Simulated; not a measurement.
# Li5Al4, r2SCAN: a self-consistent calculation at fixed positions

Program: an electronic-structure code (development build), plane waves with its own PAW datasets. The system is an isolated atom, molecule or cluster in a periodic box.

## Input

Lengths are in Å, energies in eV and positions fractional. Keys for the starting density, mixing and convergence are left out.

```yaml
crystal:
  lattice:
    - [12.804081, 0.0, 0.0]
    - [0.0, 13.019559, 0.0]
    - [0.0, 0.0, 13.583558]
  atoms:
    - { symbol: Li, position: [0.350771393, 0.5930337, 0.414619812] }
    - { symbol: Li, position: [0.447013532, 0.452695643, 0.669357205] }
    - { symbol: Li, position: [0.543227971, 0.344966008, 0.41763582] }
    - { symbol: Li, position: [0.490567918, 0.51033414, 0.502396845] }
    - { symbol: Li, position: [0.649228607, 0.622895911, 0.503470663] }
    - { symbol: Al, position: [0.352663731, 0.384639989, 0.498957222] }
    - { symbol: Al, position: [0.440083562, 0.655033992, 0.590344045] }
    - { symbol: Al, position: [0.545284325, 0.55132263, 0.330642795] }
    - { symbol: Al, position: [0.62490093, 0.419994202, 0.590548544] }
kpoints:
  mp_grid: { grid: [1, 1, 1], shift: [0.0, 0.0, 0.0] }
magnetization:
  spin_polarized: false
scf:
  occupations: { method: fermi_dirac }
  lower_state_search: "off"
hamiltonian:
  pseudopotentials: { kind: paw }
  xc: r2scan
total_charge: -1
basis:
  ecutwfc: 500
```

## Result

- Free energy: -3178.9261 eV per cell, -353.2140 eV per atom (its zero depends on the PAW datasets)
- Energy extrapolated to zero smearing: -3178.7063 eV per cell
- Valence electrons: 28
- k-points at the start of the run: 1
- Spin: not polarised

Electrons near each atom are the smooth valence density's integral over a sphere (radii in Å: Li 1.40, Al 1.40). The spheres may overlap, only waves up to 11 Å⁻¹ are summed, and the values aren't ionic charges.

| Atom | Electrons |
|---|---|
| Li 1 | 2.51 |
| Li 2 | 2.58 |
| Li 3 | 2.51 |
| Li 4 | 3.30 |
| Li 5 | 2.45 |
| Al 6 | 1.73 |
| Al 7 | 1.72 |
| Al 8 | 1.70 |
| Al 9 | 1.75 |

Long-wave Fourier components of the smooth valence density, as its integral over the cell times exp(-iG·r), in electrons:

| h k l | d, Å | Re | Im |
|---|---|---|---|
| 0 0 1 | 13.584 | -21.5 | 0.40 |
| 0 1 0 | 13.020 | -20.8 | 0.49 |
| 1 0 0 | 12.804 | -21.1 | -0.86 |
| 0 1 1 | 9.399 | 16.4 | -0.48 |
| 0 1 -1 | 9.399 | 15.3 | -0.08 |
| 1 0 1 | 9.317 | 16.0 | 0.52 |
| 1 0 -1 | 9.317 | 15.8 | 1.10 |
| 1 1 0 | 9.129 | 16.0 | 0.13 |
| 1 -1 0 | 9.129 | 15.7 | 0.86 |
| 1 1 1 | 7.577 | -11.8 | 0.00 |
| 1 1 -1 | 7.577 | -11.6 | -0.68 |
| 1 -1 1 | 7.577 | -11.8 | -0.58 |
| 1 -1 -1 | 7.577 | -12.1 | -0.76 |
| 0 0 2 | 6.792 | 9.36 | -0.42 |

This state isn't known to be the ground state.
